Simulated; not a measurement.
# Ba2O6NaOs, BLYP: a self-consistent calculation at fixed positions

Program: an electronic-structure code (development build), plane waves with its own PAW datasets. The cell is strained, with displaced atoms. It was generated, and needn't be a real material.

## Input

Lengths are in Å, energies in eV and positions fractional. Keys for the starting density, mixing and convergence are left out.

```yaml
crystal:
  lattice:
    - [-0.007333, 4.282813, 4.282493]
    - [4.200112, 0.053917, 4.221243]
    - [4.061288, 4.082738, 0.192742]
  atoms:
    - { symbol: Ba, position: [0.281436, 0.274113, 0.21331] }
    - { symbol: Ba, position: [0.747629, 0.743971, 0.713844] }
    - { symbol: O, position: [0.78246, 0.191947, 0.214515] }
    - { symbol: O, position: [0.208151, 0.758575, 0.219019] }
    - { symbol: O, position: [0.2169, 0.774842, 0.807799] }
    - { symbol: O, position: [0.765108, 0.259909, 0.811088] }
    - { symbol: O, position: [0.225763, 0.215378, 0.75935] }
    - { symbol: O, position: [0.741201, 0.778086, 0.23061] }
    - { symbol: Na, position: [0.470916, 0.50912, 0.516534] }
    - { symbol: Os, position: [0.001717, 0.003668, 0.969329] }
kpoints:
  mp_grid: { grid: [4, 4, 4], shift: [0.5, 0.0, 0.0] }
magnetization:
  spin_polarized: false
scf:
  occupations: { method: fermi_dirac }
  lower_state_search: "off"
hamiltonian:
  pseudopotentials: { kind: paw }
  xc: blyp
basis:
  ecutwfc: 420
```

## Result

- Free energy: -28254.2010 eV per cell, -2825.4201 eV per atom (its zero depends on the PAW datasets)
- Energy extrapolated to zero smearing: -28254.1346 eV per cell
- Valence electrons: 81
- k-points at the start of the run: 32
- Spin: not polarised

Electrons near each atom are the smooth valence density's integral over a sphere (radii in Å: Ba 1.40, O 0.95, Na 1.40, Os 1.40). The spheres may overlap, only waves up to 11 Å⁻¹ are summed, and the values aren't ionic charges.

| Atom | Electrons |
|---|---|
| Ba 1 | 7.40 |
| Ba 2 | 7.40 |
| O 3 | 5.82 |
| O 4 | 5.75 |
| O 5 | 6.00 |
| O 6 | 5.93 |
| O 7 | 5.79 |
| O 8 | 5.68 |
| Na 9 | 8.52 |
| Os 10 | 17.48 |

Long-wave Fourier components of the smooth valence density, as the integral over the cell of the density times exp(-iG·r), in electrons:

| h k l | d, Å | Re | Im |
|---|---|---|---|
| 1 0 0 | 4.890 | 7.96 | -1.10 |
| 1 1 1 | 4.879 | 17.2 | 1.89 |
| 0 1 0 | 4.796 | 8.11 | 0.66 |
| 0 0 1 | 4.586 | 11.2 | 2.30 |
| 1 1 0 | 4.148 | 18.6 | 2.24 |
| 1 0 1 | 4.148 | 19.3 | 1.94 |
| 0 1 1 | 4.131 | 19.4 | -2.44 |
| 2 1 1 | 3.028 | 15.0 | 0.48 |
| 1 -1 0 | 2.982 | 14.1 | 1.79 |
| 1 2 1 | 2.977 | 14.0 | -2.49 |
| 1 0 -1 | 2.879 | 12.7 | -1.46 |
| 1 1 2 | 2.875 | 15.6 | 7.23 |
| 0 1 -1 | 2.846 | 12.3 | -1.90 |
| 2 0 1 | 2.562 | -1.54 | -0.66 |

This state isn't known to be the ground state.
